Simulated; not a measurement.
# O2S6Na6C2, r2SCAN: a self-consistent calculation at fixed positions

Program: an electronic-structure code (development build), plane waves with its own PAW datasets. The cell is a known structure type with other elements put in, at an estimated volume. It was generated, and needn't be a real material.

## Input

Lengths are in Å, energies in eV and positions fractional. Keys for the starting density, mixing and convergence are left out.

```yaml
crystal:
  lattice:
    - [4.586027, 5.567704, 0.0]
    - [4.586027, -5.567704, 0.0]
    - [0.0, 0.0, -5.72119]
  atoms:
    - { symbol: O, position: [0.803, 0.197, 0.3886] }
    - { symbol: O, position: [0.197, 0.803, 0.8886] }
    - { symbol: S, position: [0.6191, 0.3809, 0.7279] }
    - { symbol: S, position: [0.3809, 0.6191, 0.2279] }
    - { symbol: Na, position: [0.315, 0.0834, 0.7505] }
    - { symbol: Na, position: [0.685, 0.9166, 0.2505] }
    - { symbol: Na, position: [0.9166, 0.685, 0.7505] }
    - { symbol: Na, position: [0.0834, 0.315, 0.2505] }
    - { symbol: S, position: [0.6894, 0.9548, 0.7747] }
    - { symbol: S, position: [0.3106, 0.0452, 0.2747] }
    - { symbol: S, position: [0.0452, 0.3106, 0.7747] }
    - { symbol: S, position: [0.9548, 0.6894, 0.2747] }
    - { symbol: C, position: [0.794, 0.206, 0.645] }
    - { symbol: C, position: [0.206, 0.794, 0.145] }
    - { symbol: Na, position: [0.3684, 0.6316, 0.7062] }
    - { symbol: Na, position: [0.6316, 0.3684, 0.2062] }
kpoints:
  mp_grid: { grid: [3, 3, 3], shift: [0.0, 0.0, 0.5] }
magnetization:
  spin_polarized: false
scf:
  occupations: { method: fermi_dirac, width: 0.1257 }
  lower_state_search: "off"
hamiltonian:
  pseudopotentials: { kind: paw }
  xc: r2scan
basis:
  ecutwfc: 500
```

## Result

- Free energy: -16012.8828 eV per cell, -1000.8052 eV per atom (its zero depends on the PAW datasets)
- Energy extrapolated to zero smearing: -16012.6037 eV per cell
- Valence electrons: 110
- k-points at the start of the run: 8
- Spin: not polarised

Electrons near each atom are the smooth valence density's integral over a sphere (radii in Å: O 0.95, S 1.32, Na 1.40, C 1.06). The spheres may overlap, only waves up to 11 Å⁻¹ are summed, and the values aren't ionic charges.

| Atom | Electrons |
|---|---|
| O 1 | 5.76 |
| O 2 | 5.76 |
| S 3 | 5.32 |
| S 4 | 5.32 |
| Na 5 | 8.41 |
| Na 6 | 8.41 |
| Na 7 | 8.41 |
| Na 8 | 8.41 |
| S 9 | 5.29 |
| S 10 | 5.29 |
| S 11 | 5.29 |
| S 12 | 5.29 |
| C 13 | 3.87 |
| C 14 | 3.87 |
| Na 15 | 8.37 |
| Na 16 | 8.37 |

Long-wave Fourier components of the smooth valence density, as its integral over the cell times exp(-iG·r), in electrons:

| h k l | d, Å | Re | Im |
|---|---|---|---|
| 0 1 0 | 7.080 | 0.77 | 0.00 |
| 1 0 0 | 7.080 | 0.77 | 0.00 |
| 1 -1 0 | 5.568 | -13.1 | 0.00 |
| 1 1 0 | 4.586 | 5.30 | 0.00 |
| 0 1 1 | 4.450 | -8.25 | 8.04 |
| 0 1 -1 | 4.450 | 8.25 | 8.04 |
| 1 0 1 | 4.450 | 8.25 | -8.04 |
| 1 0 -1 | 4.450 | -8.25 | -8.04 |
| 1 -1 1 | 3.990 | 9.80 | -7.34 |
| 1 -1 -1 | 3.990 | -9.80 | -7.34 |
| 0 2 0 | 3.540 | -14.3 | 0.00 |
| 2 0 0 | 3.540 | -14.3 | 0.00 |
| 1 -2 0 | 3.441 | -6.00 | 0.00 |
| 2 -1 0 | 3.441 | -6.00 | 0.00 |

This state isn't known to be the ground state.
